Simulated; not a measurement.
# Cl2O4H4Nd2, PBE: a self-consistent calculation at fixed positions

Program: an electronic-structure code (development build), plane waves with its own PAW datasets. The cell is strained, with displaced atoms. It was generated, and needn't be a real material.

## Input

Lengths are in Å, energies in eV and positions fractional. Keys for the starting density, mixing and convergence are left out.

```yaml
crystal:
  lattice:
    - [6.283349, 0.018255, -0.026711]
    - [0.011388, 3.924298, -0.008725]
    - [-2.742248, -0.022003, 6.362429]
  atoms:
    - { symbol: Cl, position: [0.242939, 0.74265, 0.443308] }
    - { symbol: Cl, position: [0.766595, 0.241897, 0.562415] }
    - { symbol: O, position: [0.570332, 0.744812, 0.170973] }
    - { symbol: O, position: [0.436189, 0.238126, 0.831347] }
    - { symbol: H, position: [0.698306, 0.750238, 0.297472] }
    - { symbol: H, position: [0.301774, 0.259266, 0.7083] }
    - { symbol: Nd, position: [0.313131, 0.252403, 0.140928] }
    - { symbol: Nd, position: [0.68999, 0.763563, 0.863364] }
    - { symbol: O, position: [0.110954, 0.746305, 0.92144] }
    - { symbol: O, position: [0.897236, 0.258947, 0.083805] }
    - { symbol: H, position: [0.134436, 0.752492, 0.770303] }
    - { symbol: H, position: [0.876303, 0.258144, 0.229108] }
kpoints:
  mp_grid: { grid: [3, 5, 3], shift: [0.5, 0.5, 0.0] }
magnetization:
  spin_polarized: false
scf:
  occupations: { method: fermi_dirac }
  lower_state_search: "off"
hamiltonian:
  pseudopotentials: { kind: paw }
  xc: pbe
basis:
  ecutwfc: 420
```

## Result

- Free energy: -19164.3469 eV per cell, -1597.0289 eV per atom (its zero depends on the PAW datasets)
- Energy extrapolated to zero smearing: -19163.7083 eV per cell
- Valence electrons: 70
- k-points at the start of the run: 23
- Spin: not polarised

Electrons near each atom are the smooth valence density's integral over a sphere (radii in Å: Cl 1.28, O 0.95, H 0.66, Nd 1.40). The spheres may overlap, only waves up to 11 Å⁻¹ are summed, and the values aren't ionic charges.

| Atom | Electrons |
|---|---|
| Cl 1 | 6.23 |
| Cl 2 | 6.23 |
| O 3 | 5.89 |
| O 4 | 5.88 |
| H 5 | 1.18 |
| H 6 | 1.15 |
| Nd 7 | 11.38 |
| Nd 8 | 11.39 |
| O 9 | 5.72 |
| O 10 | 5.75 |
| H 11 | 0.74 |
| H 12 | 0.83 |

Long-wave Fourier components of the smooth valence density, as the integral over the cell of the density times exp(-iG·r), in electrons:

| h k l | d, Å | Re | Im |
|---|---|---|---|
| 0 0 1 | 6.351 | 18.5 | -0.19 |
| 1 0 0 | 5.760 | -8.25 | 0.01 |
| 1 0 -1 | 5.498 | 6.40 | 0.08 |
| 0 1 0 | 3.924 | 0.37 | -0.01 |
| 1 0 1 | 3.609 | -7.85 | 0.09 |
| 1 0 -2 | 3.418 | 9.65 | 0.27 |
| 0 1 -1 | 3.345 | 4.65 | -1.18 |
| 0 1 1 | 3.332 | -4.44 | 1.34 |
| 1 1 0 | 3.248 | -4.33 | 0.55 |
| 1 -1 0 | 3.238 | 3.01 | 0.95 |
| 1 1 -1 | 3.205 | -4.01 | 0.22 |
| 1 -1 -1 | 3.183 | 3.84 | 0.54 |
| 0 0 2 | 3.175 | 1.17 | -0.21 |
| 2 0 -1 | 3.136 | -0.07 | -0.35 |

This state isn't known to be the ground state. Spin polarisation was switched off, and a magnetic state may lie much lower.
